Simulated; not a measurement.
# Fe2Li2Se2, r2SCAN: a self-consistent calculation at fixed positions

Program: an electronic-structure code (development build), plane waves with its own PAW datasets. The cell is a known structure type with other elements put in, then strained and with its atoms displaced. It was generated, and needn't be a real material.

## Input

Lengths are in Å, energies in eV and positions fractional. Keys for the starting density, mixing and convergence are left out.

```yaml
crystal:
  lattice:
    - [3.970874, 0.001417, -0.025887]
    - [0.001417, 3.933014, -0.061687]
    - [-0.042243, -0.100661, 6.411054]
  atoms:
    - { symbol: Fe, position: [0.02413, 0.001611, 0.009836] }
    - { symbol: Fe, position: [0.467975, 0.490334, 0.017226] }
    - { symbol: Li, position: [0.455996, 0.00084, 0.747917] }
    - { symbol: Li, position: [0.005889, 0.483641, 0.252068] }
    - { symbol: Se, position: [0.49277, 0.018329, 0.221845] }
    - { symbol: Se, position: [0.020971, 0.533254, 0.756713] }
kpoints:
  mp_grid: { grid: [5, 5, 3], shift: [0.0, 0.0, 0.0] }
magnetization:
  spin_polarized: false
scf:
  occupations: { method: fermi_dirac }
  lower_state_search: "off"
hamiltonian:
  pseudopotentials: { kind: paw }
  xc: r2scan
basis:
  ecutwfc: 500
```

## Result

- Free energy: -20338.8904 eV per cell, -3389.8151 eV per atom (its zero depends on the PAW datasets)
- Energy extrapolated to zero smearing: -20338.7976 eV per cell
- Valence electrons: 70
- k-points at the start of the run: 38
- Spin: not polarised

Electrons near each atom are the smooth valence density's integral over a sphere (radii in Å: Fe 1.40, Li 1.40, Se 1.40). The spheres may overlap, only waves up to 11 Å⁻¹ are summed, and the values aren't ionic charges.

| Atom | Electrons |
|---|---|
| Fe 1 | 15.92 |
| Fe 2 | 15.92 |
| Li 3 | 2.86 |
| Li 4 | 2.94 |
| Se 5 | 15.33 |
| Se 6 | 15.12 |

Long-wave Fourier components of the smooth valence density, as its integral over the cell times exp(-iG·r), in electrons:

| h k l | d, Å | Re | Im |
|---|---|---|---|
| 0 0 1 | 6.408 | 32.6 | -2.30 |
| 1 0 0 | 3.971 | 0.13 | -7.56 |
| 0 1 0 | 3.932 | 0.19 | -0.01 |
| 0 1 -1 | 3.399 | 5.65 | 17.4 |
| 1 0 -1 | 3.395 | -2.49 | -24.3 |
| 1 0 1 | 3.356 | -0.29 | 15.2 |
| 0 1 1 | 3.305 | -2.38 | -19.1 |
| 0 0 2 | 3.204 | -2.32 | -7.06 |
| 1 1 0 | 2.794 | -2.06 | 4.69 |
| 1 -1 0 | 2.793 | -2.21 | -2.74 |
| 1 1 -1 | 2.591 | 20.3 | 2.55 |
| 1 -1 1 | 2.573 | 18.5 | -2.30 |
| 1 -1 -1 | 2.548 | 18.3 | 1.59 |
| 1 1 1 | 2.532 | 15.9 | 0.01 |

This state isn't known to be the ground state.
